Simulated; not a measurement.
# Au4Ga4Na4, a composed functional: a self-consistent calculation at fixed positions

Program: an electronic-structure code (development build), plane waves with its own PAW datasets. The cell is a known structure type with other elements put in, then strained and with its atoms displaced. It was generated, and needn't be a real material.

## Input

Lengths are in Å, energies in eV and positions fractional. Keys for the starting density, mixing and convergence are left out.

```yaml
crystal:
  lattice:
    - [7.410944, -0.007596, 0.011591]
    - [-0.008217, 7.845494, 0.0317]
    - [0.007023, 0.017755, 4.357815]
  atoms:
    - { symbol: Au, position: [0.193906, 0.37556, 0.216542] }
    - { symbol: Au, position: [0.757588, 0.660445, 0.64014] }
    - { symbol: Au, position: [0.728289, 0.117823, 0.203016] }
    - { symbol: Au, position: [0.313008, 0.850897, 0.776097] }
    - { symbol: Ga, position: [0.327024, 0.064389, 0.212523] }
    - { symbol: Ga, position: [0.670986, 0.972327, 0.747777] }
    - { symbol: Ga, position: [0.836752, 0.424507, 0.167907] }
    - { symbol: Ga, position: [0.156648, 0.572172, 0.715387] }
    - { symbol: Na, position: [0.484496, 0.698465, 0.245953] }
    - { symbol: Na, position: [0.544311, 0.329549, 0.788284] }
    - { symbol: Na, position: [0.98547, 0.848186, 0.256666] }
    - { symbol: Na, position: [0.065958, 0.158809, 0.818212] }
kpoints:
  mp_grid: { grid: [3, 3, 4], shift: [0.5, 0.5, 0.5] }
magnetization:
  spin_polarized: false
scf:
  occupations: { method: fermi_dirac, width: 0.1304 }
  lower_state_search: "off"
hamiltonian:
  pseudopotentials: { kind: paw }
  xc: { exchange: r2scan, correlation: pbe }
basis:
  ecutwfc: 500
```

## Result

- Free energy: -73761.6316 eV per cell, -6146.8026 eV per atom (its zero depends on the PAW datasets)
- Energy extrapolated to zero smearing: -73761.4934 eV per cell
- Valence electrons: 164
- k-points at the start of the run: 18
- Spin: not polarised

Electrons near each atom are the smooth valence density's integral over a sphere (radii in Å: Au 1.40, Ga 1.40, Na 1.40). The spheres may overlap, only waves up to 11 Å⁻¹ are summed, and the values aren't ionic charges.

| Atom | Electrons |
|---|---|
| Au 1 | 17.91 |
| Au 2 | 17.86 |
| Au 3 | 18.01 |
| Au 4 | 17.94 |
| Ga 5 | 11.92 |
| Ga 6 | 12.16 |
| Ga 7 | 11.87 |
| Ga 8 | 11.92 |
| Na 9 | 8.41 |
| Na 10 | 8.32 |
| Na 11 | 8.33 |
| Na 12 | 8.42 |

Long-wave Fourier components of the smooth valence density, as its integral over the cell times exp(-iG·r), in electrons:

| h k l | d, Å | Re | Im |
|---|---|---|---|
| 0 1 0 | 7.845 | 5.69 | 2.30 |
| 1 0 0 | 7.411 | -1.07 | 1.32 |
| 1 -1 0 | 5.393 | -16.9 | 9.60 |
| 1 1 0 | 5.382 | -15.4 | -2.62 |
| 0 0 1 | 4.358 | 10.5 | -2.12 |
| 0 2 0 | 3.923 | 4.70 | -0.89 |
| 0 1 1 | 3.823 | -21.2 | -18.5 |
| 0 1 -1 | 3.796 | 35.5 | -19.3 |
| 1 0 1 | 3.762 | 1.30 | -14.3 |
| 1 0 -1 | 3.751 | -1.01 | 1.13 |
| 2 0 0 | 3.705 | -41.9 | -8.44 |
| 1 -2 0 | 3.470 | -17.1 | -0.27 |
| 1 2 0 | 3.464 | 25.4 | 3.25 |
| 1 1 1 | 3.400 | 9.19 | -1.55 |

This state isn't known to be the ground state.
